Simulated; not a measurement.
# Au2O6Al2, BLYP: a self-consistent calculation at fixed positions

Program: an electronic-structure code (development build), plane waves with its own PAW datasets. The cell is a known structure type with other elements put in, then strained and with its atoms displaced. It was generated, and needn't be a real material.

## Input

Lengths are in Å, energies in eV and positions fractional. Keys for the starting density, mixing and convergence are left out.

```yaml
crystal:
  lattice:
    - [2.607389, 4.443605, -0.065681]
    - [-2.564075, 4.418598, -0.118952]
    - [0.029805, -3.0426, 4.305941]
  atoms:
    - { symbol: Au, position: [0.993869, 0.023966, 0.013605] }
    - { symbol: Au, position: [0.496583, 0.50705, 0.502844] }
    - { symbol: O, position: [0.492613, 0.431382, 0.853946] }
    - { symbol: O, position: [0.958535, 0.490503, 0.85603] }
    - { symbol: O, position: [0.464353, 0.915483, 0.87414] }
    - { symbol: O, position: [0.435867, 0.914463, 0.343142] }
    - { symbol: O, position: [0.917151, 0.97966, 0.388265] }
    - { symbol: O, position: [0.019496, 0.445102, 0.382769] }
    - { symbol: Al, position: [0.229509, 0.198119, 0.63079] }
    - { symbol: Al, position: [0.725793, 0.712225, 0.171983] }
kpoints:
  mp_grid: { grid: [4, 4, 4], shift: [0.0, 0.0, 0.0] }
magnetization:
  spin_polarized: false
scf:
  occupations: { method: fermi_dirac }
  lower_state_search: "off"
hamiltonian:
  pseudopotentials: { kind: paw }
  xc: blyp
basis:
  ecutwfc: 420
```

## Result

- Free energy: -30843.2518 eV per cell, -3084.3252 eV per atom (its zero depends on the PAW datasets)
- Energy extrapolated to zero smearing: -30843.1289 eV per cell
- Valence electrons: 80
- k-points at the start of the run: 36
- Spin: not polarised

Electrons near each atom are the smooth valence density's integral over a sphere (radii in Å: Au 1.40, O 0.95, Al 1.40). The spheres may overlap, only waves up to 11 Å⁻¹ are summed, and the values aren't ionic charges.

| Atom | Electrons |
|---|---|
| Au 1 | 17.86 |
| Au 2 | 17.91 |
| O 3 | 5.81 |
| O 4 | 5.70 |
| O 5 | 5.76 |
| O 6 | 5.85 |
| O 7 | 5.83 |
| O 8 | 5.83 |
| Al 9 | 4.51 |
| Al 10 | 5.27 |

Long-wave Fourier components of the smooth valence density, as its integral over the cell times exp(-iG·r), in electrons:

| h k l | d, Å | Re | Im |
|---|---|---|---|
| 0 0 1 | 4.241 | -0.96 | -0.47 |
| 1 1 -1 | 4.237 | -0.10 | -2.04 |
| 1 0 0 | 4.226 | -0.29 | 0.14 |
| 0 1 0 | 4.146 | -0.63 | 0.24 |
| 0 1 -1 | 3.712 | 18.2 | 7.14 |
| 1 0 -1 | 3.671 | 17.7 | 8.38 |
| 1 1 0 | 3.565 | 17.2 | -7.14 |
| 1 1 -2 | 2.636 | 18.3 | 8.00 |
| 1 0 1 | 2.591 | 13.8 | -5.33 |
| 1 -1 0 | 2.585 | 12.5 | 5.38 |
| 2 1 -1 | 2.575 | 12.6 | -1.81 |
| 1 2 -1 | 2.552 | 11.5 | -3.89 |
| 0 1 1 | 2.540 | 16.8 | -9.32 |
| 0 1 -2 | 2.247 | 1.82 | 0.38 |

This state isn't known to be the ground state.
